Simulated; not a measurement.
# Mn2S4K4, PBE: a self-consistent calculation at fixed positions

Program: an electronic-structure code (development build), plane waves with its own PAW datasets. The cell is a slab in vacuum. It was generated, and needn't be a real material.

## Input

Lengths are in Å, energies in eV and positions fractional. Keys for the starting density, mixing and convergence are left out.

```yaml
crystal:
  lattice:
    - [6.949575, 0.0, 0.0]
    - [3.480443, 7.044866, 0.0]
    - [0.0, 0.0, 21.21332761]
  atoms:
    - { symbol: Mn, position: [0.13237, 0.727099, 0.56173266], spin: -4.5 }
    - { symbol: Mn, position: [0.055478, 0.944931, 0.4244009], spin: 4.5 }
    - { symbol: S, position: [0.429524, 0.629471, 0.47521093], spin: 0.0 }
    - { symbol: S, position: [0.815823, 0.963667, 0.53690633], spin: 0.0 }
    - { symbol: S, position: [0.137096, 0.162236, 0.4006915], spin: 0.0 }
    - { symbol: S, position: [0.048814, 0.459226, 0.59820506], spin: 0.0 }
    - { symbol: K, position: [0.27525, 0.044056, 0.54231425], spin: 0.0 }
    - { symbol: K, position: [0.835577, 0.580341, 0.45270147], spin: 0.0 }
    - { symbol: K, position: [0.631545, 0.391388, 0.5993085], spin: 0.0 }
    - { symbol: K, position: [0.486032, 0.258618, 0.41059691], spin: 0.0 }
kpoints:
  mp_grid: { grid: [3, 3, 1], shift: [0.5, 0.0, 0.0] }
magnetization:
  spin_polarized: true
scf:
  occupations: { method: gaussian, width: 0.0214 }
hamiltonian:
  pseudopotentials: { kind: paw }
  xc: pbe
efield:
  axis: 3
  dipole_correction: true
basis:
  ecutwfc: 420
```

## Result

- Free energy: -17562.4739 eV per cell, -1756.2474 eV per atom (its zero depends on the PAW datasets)
- Energy extrapolated to zero smearing: -17562.4739 eV per cell
- Valence electrons: 90
- k-points at the start of the run: 5
- Spin: collinear
- Total spin moment of the cell: about 0.0 μB

Electrons near each atom are the smooth valence density's integral over a sphere (radii in Å: Mn 1.40, S 1.32, K 1.40). The spheres may overlap, only waves up to 11 Å⁻¹ are summed, and the values aren't ionic charges. The spin moments are the program's own, from other spheres that don't overlap.

| Atom | Electrons | Spin moment, μB |
|---|---|---|
| Mn 1 | 14.07 | -3.79 |
| Mn 2 | 14.10 | 3.65 |
| S 3 | 5.26 | 0.01 |
| S 4 | 5.29 | -0.02 |
| S 5 | 5.44 | 0.06 |
| S 6 | 5.18 | -0.08 |
| K 7 | 7.85 | -0.01 |
| K 8 | 7.87 | 0.00 |
| K 9 | 7.82 | -0.01 |
| K 10 | 7.84 | 0.01 |

Long-wave Fourier components of the smooth valence density, as its integral over the cell times exp(-iG·r), in electrons:

| h k l | d, Å | Re | Im |
|---|---|---|---|
| 0 0 1 | 21.213 | -79.9 | -0.51 |
| 0 0 2 | 10.607 | 53.6 | 0.81 |
| 0 0 3 | 7.071 | -20.6 | -0.65 |
| 0 1 0 | 7.045 | 4.18 | 6.32 |
| 0 1 1 | 6.686 | -8.64 | -16.8 |
| 0 1 -1 | 6.686 | -0.29 | 1.10 |
| 1 1 0 | 6.235 | 18.2 | 4.49 |
| 1 0 0 | 6.231 | 17.7 | -13.8 |
| 1 1 1 | 5.982 | -19.7 | -4.25 |
| 1 1 -1 | 5.982 | -13.0 | -3.79 |
| 1 0 1 | 5.978 | -16.8 | 11.8 |
| 1 0 -1 | 5.978 | -14.9 | 12.9 |
| 0 1 2 | 5.868 | 11.9 | 24.7 |
| 0 1 -2 | 5.868 | -2.11 | -2.10 |

This state isn't known to be the ground state.
